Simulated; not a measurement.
# Ni2Te2, PBE +U: a self-consistent calculation at fixed positions

Program: an electronic-structure code (development build), plane waves with its own PAW datasets. The cell is a known structure type with other elements put in, at an estimated volume. It was generated, and needn't be a real material.

## Input

Lengths are in Å, energies in eV and positions fractional. Keys for the starting density, mixing and convergence are left out.

```yaml
crystal:
  lattice:
    - [5.67568084, 2.83784042, 2.83784042]
    - [2.83784042, 5.67568084, 2.83784042]
    - [2.83784042, 2.83784042, 5.67568084]
  atoms:
    - { symbol: Ni, position: [0.0, 0.0, 0.0], spin: 2.0 }
    - { symbol: Ni, position: [0.5, 0.5, 0.5], spin: 2.0 }
    - { symbol: Te, position: [0.25, 0.25, 0.25] }
    - { symbol: Te, position: [0.75, 0.75, 0.75] }
kpoints:
  mp_grid: { grid: [5, 5, 5], shift: [0.0, 0.0, 0.0] }
magnetization:
  spin_polarized: true
scf:
  occupations: { method: fermi_dirac }
hamiltonian:
  pseudopotentials: { kind: paw }
  xc: pbe
  hubbard:
    projectors: all-electron-ortho-atomic
    sites: [{ species: Ni, l: d, u_eff: 4.65 }]
basis:
  ecutwfc: 420
```

## Result

- Free energy: -25635.8539 eV per cell, -6408.9635 eV per atom (its zero depends on the PAW datasets)
- Energy extrapolated to zero smearing: -25635.8199 eV per cell
- Valence electrons: 68
- k-points at the start of the run: 63 (the crystal's symmetry wasn't imposed)
- Spin: collinear
- Total spin moment of the cell: about 1.7 μB

Electrons near each atom are the smooth valence density's integral over a sphere (radii in Å: Ni 1.38, Te 1.40). The spheres may overlap, only waves up to 11 Å⁻¹ are summed, and the values aren't ionic charges. The spin moments are the program's own, from other spheres that don't overlap.

| Atom | Electrons | Spin moment, μB |
|---|---|---|
| Ni 1 | 17.12 | 0.95 |
| Ni 2 | 17.12 | 0.95 |
| Te 3 | 14.05 | -0.08 |
| Te 4 | 14.05 | -0.08 |

Long-wave Fourier components of the smooth valence density, as the integral over the cell of the density times exp(-iG·r), in electrons:

| h k l | d, Å | Re | Im |
|---|---|---|---|
| 0 1 1 | 3.277 | 8.14 | 0.00 |
| 1 0 1 | 3.277 | 8.14 | 0.00 |
| 1 1 0 | 3.277 | 8.13 | 0.00 |
| 2 2 2 | 3.277 | 8.12 | 0.00 |
| 1 1 2 | 2.838 | 44.2 | 0.00 |
| 1 2 1 | 2.838 | 44.1 | 0.00 |
| 2 1 1 | 2.838 | 44.1 | 0.00 |
| 0 1 -1 | 2.007 | 33.2 | 0.00 |
| 1 -1 0 | 2.007 | 33.0 | 0.00 |
| 1 0 -1 | 2.007 | 33.2 | 0.00 |
| 2 3 3 | 2.007 | 33.2 | 0.00 |
| 3 2 3 | 2.007 | 33.2 | 0.00 |
| 3 3 2 | 2.007 | 33.0 | 0.00 |
| 0 0 2 | 1.711 | 8.98 | 0.00 |

This state isn't known to be the ground state.
